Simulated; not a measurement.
# Br3PtK2, a composed functional: a self-consistent calculation at fixed positions

Program: an electronic-structure code (development build), plane waves with its own PAW datasets. The cell is a crystal's, with a point defect. It was generated, and needn't be a real material.

## Input

Lengths are in Å, energies in eV and positions fractional. Keys for the starting density, mixing and convergence are left out.

```yaml
crystal:
  lattice:
    - [7.35669, -0.00913, 0.014478]
    - [-0.00913, 7.364694, 0.014861]
    - [0.00842, 0.008643, 4.291811]
  atoms:
    - { symbol: Br, position: [0.255055, 0.221464, 0.008062] }
    - { symbol: Br, position: [0.778094, 0.242005, 0.027188] }
    - { symbol: Br, position: [0.236351, 0.756234, 0.015076] }
    - { symbol: Pt, position: [0.997824, 0.004496, 0.002568] }
    - { symbol: K, position: [0.503083, 0.002363, 0.488855] }
    - { symbol: K, position: [0.999479, 0.503364, 0.5078] }
kpoints:
  mp_grid: { grid: [1, 1, 3], shift: [0, 0, 0] }
magnetization:
  spin_polarized: false
scf:
  occupations: { method: fermi_dirac, width: 0.0813 }
hamiltonian:
  pseudopotentials: { kind: paw }
  xc:
    exchange: hjs_pbesol
    correlation: pbesol
    exx: { coeff: 0.247, omega: 0.275 }
basis:
  ecutwfc: 420
```

## Result

The hybrid ran on the mesh above. Its free energy and density were then corrected to a 3×3×4 mesh, by adding the change that a PBEsol run showed between the two meshes.

- Free energy: -23726.8685 eV per cell, -3954.4781 eV per atom (its zero depends on the PAW datasets)
- Valence electrons: 57
- k-points at the start of the run: 2
- Spin: not polarised

Electrons near each atom are the smooth valence density's integral over a sphere (radii in Å: Br 1.40, Pt 1.40, K 1.40). The spheres may overlap, only waves up to 11 Å⁻¹ are summed, and the values aren't ionic charges.

| Atom | Electrons |
|---|---|
| Br 1 | 6.14 |
| Br 2 | 6.20 |
| Br 3 | 6.12 |
| Pt 4 | 16.93 |
| K 5 | 7.81 |
| K 6 | 7.80 |

Long-wave Fourier components of the smooth valence density, as its integral over the cell times exp(-iG·r), in electrons:

| h k l | d, Å | Re | Im |
|---|---|---|---|
| 0 1 0 | 7.365 | 18.2 | -6.52 |
| 1 0 0 | 7.357 | 17.9 | -5.91 |
| 1 -1 0 | 5.211 | -4.29 | -0.09 |
| 1 1 0 | 5.198 | 6.40 | -0.93 |
| 0 0 1 | 4.292 | 14.6 | -1.80 |
| 0 1 1 | 3.715 | 13.2 | -5.20 |
| 1 0 1 | 3.713 | 13.7 | -3.62 |
| 0 1 -1 | 3.702 | 14.2 | -3.18 |
| 1 0 -1 | 3.701 | 13.5 | -4.30 |
| 0 2 0 | 3.682 | 13.1 | -2.57 |
| 2 0 0 | 3.678 | 13.1 | 1.19 |
| 1 1 1 | 3.319 | 25.9 | -1.98 |
| 1 -1 -1 | 3.313 | 19.3 | -0.41 |
| 1 -1 1 | 3.313 | 19.4 | 0.88 |

This state isn't known to be the ground state.
